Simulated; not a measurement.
# H8Ru2Rh4, a composed functional: a self-consistent calculation at fixed positions

Program: an electronic-structure code (development build), plane waves with its own PAW datasets. The cell is a known structure type with other elements put in, at an estimated volume. It was generated, and needn't be a real material.

## Input

Lengths are in Å, energies in eV and positions fractional. Keys for the starting density, mixing and convergence are left out.

```yaml
crystal:
  lattice:
    - [3.396223, 4.077807, 0.0]
    - [3.396223, -4.077807, 0.0]
    - [0.0, 0.0, -4.677054]
  atoms:
    - { symbol: H, position: [0.277, 0.723, 0.515] }
    - { symbol: H, position: [0.723, 0.277, 0.015] }
    - { symbol: H, position: [0.723, 0.277, 0.485] }
    - { symbol: H, position: [0.277, 0.723, 0.985] }
    - { symbol: Ru, position: [0.135, 0.865, 0.75] }
    - { symbol: Ru, position: [0.865, 0.135, 0.25] }
    - { symbol: H, position: [0.8779, 0.6541, 0.75] }
    - { symbol: H, position: [0.1221, 0.3459, 0.25] }
    - { symbol: H, position: [0.6541, 0.8779, 0.25] }
    - { symbol: H, position: [0.3459, 0.1221, 0.75] }
    - { symbol: Rh, position: [0.649, 0.931, 0.75] }
    - { symbol: Rh, position: [0.351, 0.069, 0.25] }
    - { symbol: Rh, position: [0.931, 0.649, 0.25] }
    - { symbol: Rh, position: [0.069, 0.351, 0.75] }
kpoints:
  mp_grid: { grid: [4, 4, 4], shift: [0.0, 0.0, 0.5] }
magnetization:
  spin_polarized: false
scf:
  occupations: { method: fermi_dirac }
  lower_state_search: "off"
hamiltonian:
  pseudopotentials: { kind: paw }
  xc:
    exchange: { pbe: { weight: 1.0, kappa: 0.887, mu: 0.1648 } }
    correlation: pbesol
basis:
  ecutwfc: 420
```

## Result

- Free energy: -37303.9703 eV per cell, -2664.5693 eV per atom (its zero depends on the PAW datasets)
- Energy extrapolated to zero smearing: -37303.7957 eV per cell
- Valence electrons: 108
- k-points at the start of the run: 14
- Spin: not polarised

Electrons near each atom are the smooth valence density's integral over a sphere (radii in Å: H 0.66, Ru 1.40, Rh 1.40). The spheres may overlap, only waves up to 11 Å⁻¹ are summed, and the values aren't ionic charges.

| Atom | Electrons |
|---|---|
| H 1 | 0.69 |
| H 2 | 0.69 |
| H 3 | 0.69 |
| H 4 | 0.69 |
| Ru 5 | 15.90 |
| Ru 6 | 15.90 |
| H 7 | 0.71 |
| H 8 | 0.71 |
| H 9 | 0.71 |
| H 10 | 0.71 |
| Rh 11 | 16.15 |
| Rh 12 | 16.15 |
| Rh 13 | 16.15 |
| Rh 14 | 16.15 |

Long-wave Fourier components of the smooth valence density, as its integral over the cell times exp(-iG·r), in electrons:

| h k l | d, Å | Re | Im |
|---|---|---|---|
| 0 1 0 | 5.219 | 26.4 | 0.00 |
| 1 0 0 | 5.219 | 26.4 | 0.00 |
| 1 -1 0 | 4.078 | -15.9 | 0.00 |
| 0 1 1 | 3.483 | -7.54 | 0.00 |
| 0 1 -1 | 3.483 | 7.54 | 0.00 |
| 1 0 1 | 3.483 | 7.54 | 0.00 |
| 1 0 -1 | 3.483 | -7.54 | 0.00 |
| 1 1 0 | 3.396 | -19.6 | 0.00 |
| 1 -1 1 | 3.074 | -20.7 | 0.00 |
| 1 -1 -1 | 3.074 | 20.7 | 0.00 |
| 0 2 0 | 2.610 | 1.87 | 0.00 |
| 2 0 0 | 2.610 | 1.87 | 0.00 |
| 1 -2 0 | 2.524 | -20.5 | 0.00 |
| 2 -1 0 | 2.524 | -20.5 | 0.00 |

This state isn't known to be the ground state.
